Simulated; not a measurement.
# Ge4Pd4, PBE: a self-consistent calculation at fixed positions

Program: an electronic-structure code (development build), plane waves with its own PAW datasets. The cell matches entry 1541126 of the Crystallography Open Database, at 1.031 times its volume per atom.

## Input

Lengths are in Å, energies in eV and positions fractional. Keys for the starting density, mixing and convergence are left out.

```yaml
crystal:
  lattice:
    - [5.840765, 0.0, 0.0]
    - [0.0, 3.516379, 0.0]
    - [0.0, 0.0, 6.322613]
  atoms:
    - { symbol: Ge, position: [0.19, 0.25, 0.575] }
    - { symbol: Ge, position: [0.31, 0.75, 0.075] }
    - { symbol: Ge, position: [0.69, 0.25, 0.925] }
    - { symbol: Ge, position: [0.81, 0.75, 0.425] }
    - { symbol: Pd, position: [0.005, 0.25, 0.188] }
    - { symbol: Pd, position: [0.495, 0.75, 0.688] }
    - { symbol: Pd, position: [0.505, 0.25, 0.312] }
    - { symbol: Pd, position: [0.995, 0.75, 0.812] }
kpoints:
  mp_grid: { grid: [3, 5, 3], shift: [0.0, 0.0, 0.0] }
magnetization:
  spin_polarized: false
scf:
  occupations: { method: fermi_dirac }
  lower_state_search: "off"
hamiltonian:
  pseudopotentials: { kind: paw }
  xc: pbe
basis:
  ecutwfc: 420
```

## Result

- Free energy: -45074.9954 eV per cell, -5634.3744 eV per atom (its zero depends on the PAW datasets)
- Energy extrapolated to zero smearing: -45074.9698 eV per cell
- Valence electrons: 128
- k-points at the start of the run: 12
- Spin: not polarised

Electrons near each atom are the smooth valence density's integral over a sphere (radii in Å: Ge 1.40, Pd 1.40). The spheres may overlap, only waves up to 11 Å⁻¹ are summed, and the values aren't ionic charges.

| Atom | Electrons |
|---|---|
| Ge 1 | 13.01 |
| Ge 2 | 13.01 |
| Ge 3 | 13.01 |
| Ge 4 | 13.01 |
| Pd 5 | 17.51 |
| Pd 6 | 17.51 |
| Pd 7 | 17.51 |
| Pd 8 | 17.51 |

Long-wave Fourier components of the smooth valence density, as its integral over the cell times exp(-iG·r), in electrons:

| h k l | d, Å | Re | Im |
|---|---|---|---|
| 1 0 1 | 4.290 | 6.94 | 0.00 |
| 1 0 -1 | 4.290 | 6.94 | 0.00 |
| 0 0 2 | 3.161 | -11.2 | 0.00 |
| 0 1 1 | 3.073 | -26.1 | 0.00 |
| 0 1 -1 | 3.073 | 26.1 | 0.00 |
| 2 0 0 | 2.920 | 17.8 | 0.00 |
| 1 0 2 | 2.780 | -28.6 | 0.00 |
| 1 0 -2 | 2.780 | 28.6 | 0.00 |
| 1 1 1 | 2.720 | 29.6 | 0.00 |
| 1 1 -1 | 2.720 | 29.6 | 0.00 |
| 1 -1 1 | 2.720 | -29.6 | 0.00 |
| 1 -1 -1 | 2.720 | -29.6 | 0.00 |
| 2 0 1 | 2.651 | 8.72 | 0.00 |
| 2 0 -1 | 2.651 | -8.72 | 0.00 |

This state isn't known to be the ground state.
